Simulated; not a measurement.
# SeO2Gd2, HSE06: a self-consistent calculation at fixed positions

Program: an electronic-structure code (development build), plane waves with its own PAW datasets. The cell is strained, with displaced atoms. It was generated, and needn't be a real material.

## Input

Lengths are in Å, energies in eV and positions fractional. Keys for the starting density, mixing and convergence are left out.

```yaml
crystal:
  lattice:
    - [3.776707, -0.023139, 0.002293]
    - [-1.908393, 3.384753, 0.044389]
    - [0.004058, 0.09305, 6.940153]
  atoms:
    - { symbol: Se, position: [0.072211, 0.005676, 0.966213] }
    - { symbol: O, position: [0.269934, 0.565552, 0.642941] }
    - { symbol: O, position: [0.669096, 0.305533, 0.378677] }
    - { symbol: Gd, position: [0.3263, 0.61491, 0.294699], spin: 7.0 }
    - { symbol: Gd, position: [0.622005, 0.29604, 0.726036], spin: -7.0 }
kpoints:
  mp_grid: { grid: [3, 3, 2], shift: [0, 0, 0] }
magnetization:
  spin_polarized: true
scf:
  occupations: { method: gaussian, width: 0.0103 }
hamiltonian:
  pseudopotentials: { kind: paw }
  xc: hse06
basis:
  ecutwfc: 420
```

## Result

The hybrid ran on the mesh above. Its free energy and density were then corrected to a 6×5×3 mesh, by adding the change that a PBE run showed between the two meshes.

- Free energy: -25284.1396 eV per cell, -5056.8279 eV per atom (its zero depends on the PAW datasets)
- Valence electrons: 64
- k-points at the start of the run: 10
- Spin: collinear
- Total spin moment of the cell: about 0.0 μB

Electrons near each atom are the smooth valence density's integral over a sphere (radii in Å: Se 1.40, O 0.95, Gd 1.40). The spheres may overlap, only waves up to 11 Å⁻¹ are summed, and the values aren't ionic charges. The spin moments are the program's own, from other spheres that don't overlap.

| Atom | Electrons | Spin moment, μB |
|---|---|---|
| Se 1 | 15.36 | 0.00 |
| O 2 | 5.78 | 0.01 |
| O 3 | 5.75 | -0.03 |
| Gd 4 | 15.69 | 6.85 |
| Gd 5 | 15.97 | -6.79 |

Long-wave Fourier components of the smooth valence density, as its integral over the cell times exp(-iG·r), in electrons:

| h k l | d, Å | Re | Im |
|---|---|---|---|
| 0 0 1 | 6.938 | 0.04 | 4.17 |
| 0 0 2 | 3.469 | -10.9 | 7.76 |
| 0 1 0 | 3.372 | -6.28 | -6.56 |
| 1 -1 0 | 3.312 | -1.87 | -2.87 |
| 1 0 0 | 3.278 | -5.82 | -7.82 |
| 0 1 1 | 3.066 | 29.9 | 5.98 |
| 1 -1 -1 | 3.003 | 0.32 | -6.90 |
| 0 1 -1 | 3.001 | 5.01 | -3.48 |
| 1 0 1 | 2.981 | 5.48 | -2.92 |
| 1 -1 1 | 2.975 | 28.0 | -5.15 |
| 1 0 -1 | 2.948 | 22.4 | -3.63 |
| 0 1 2 | 2.451 | 16.9 | 5.60 |
| 1 -1 -2 | 2.410 | 11.7 | -6.25 |
| 1 0 2 | 2.400 | 16.9 | -0.25 |

This state isn't known to be the ground state.
